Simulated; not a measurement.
# LaSi2Co2, LDA with spin-orbit coupling: a self-consistent calculation at fixed positions

Program: an electronic-structure code (development build), plane waves with its own PAW datasets. The cell is strained, with displaced atoms. It was generated, and needn't be a real material.

## Input

Lengths are in Å, energies in eV and positions fractional. Keys for the starting density, mixing and convergence are left out.

```yaml
crystal:
  lattice:
    - [0.009071, 4.123745, 0.016528]
    - [4.100822, 0.009071, -0.009507]
    - [2.066871, 2.045677, -5.050142]
  atoms:
    - { symbol: La, position: [0.992226, 0.015822, 0.002198] }
    - { symbol: Si, position: [0.387719, 0.412348, 0.237162] }
    - { symbol: Si, position: [0.63089, 0.618961, 0.760017] }
    - { symbol: Co, position: [0.743918, 0.244147, 0.511218] }
    - { symbol: Co, position: [0.22671, 0.74002, 0.490202] }
kpoints:
  mp_grid: { grid: [5, 5, 4], shift: [0.0, 0.5, 0.5] }
magnetization:
  noncollinear: true
  spin_orbit: true
scf:
  occupations: { method: fermi_dirac }
hamiltonian:
  pseudopotentials: { kind: paw_fr }
  xc: lda
basis:
  ecutwfc: 420
```

## Result

- Free energy: -17427.5018 eV per cell, -3485.5004 eV per atom (its zero depends on the PAW datasets)
- Energy extrapolated to zero smearing: -17427.4309 eV per cell
- Valence electrons: 53
- k-points at the start of the run: 50
- Spin: spinor wavefunctions, with every site's spin moment under 0.01 μB

Electrons near each atom are the smooth valence density's integral over a sphere (radii in Å: La 1.40, Si 1.40, Co 1.39). The spheres may overlap, only waves up to 11 Å⁻¹ are summed, and the values aren't ionic charges.

| Atom | Electrons |
|---|---|
| La 1 | 8.32 |
| Si 2 | 3.60 |
| Si 3 | 3.59 |
| Co 4 | 16.68 |
| Co 5 | 16.72 |

Long-wave Fourier components of the smooth valence density, as its integral over the cell times exp(-iG·r), in electrons:

| h k l | d, Å | Re | Im |
|---|---|---|---|
| 0 0 1 | 5.053 | -22.5 | 0.04 |
| 1 0 0 | 3.829 | 4.55 | 0.58 |
| 1 0 1 | 3.807 | -0.42 | 0.05 |
| 0 1 1 | 3.806 | 5.47 | -0.33 |
| 0 1 0 | 3.794 | 2.37 | -0.29 |
| 1 1 1 | 2.914 | -18.7 | -3.97 |
| 1 -1 0 | 2.901 | -19.1 | -0.43 |
| 1 0 -1 | 2.619 | 4.20 | 0.15 |
| 0 1 2 | 2.609 | 0.55 | -0.62 |
| 1 0 2 | 2.599 | 8.11 | 0.38 |
| 0 1 -1 | 2.597 | 2.44 | -0.42 |
| 1 1 0 | 2.527 | 25.5 | 3.07 |
| 0 0 2 | 2.527 | 24.2 | -0.30 |
| 1 -1 -1 | 2.526 | 25.5 | 1.51 |

This state isn't known to be the ground state.
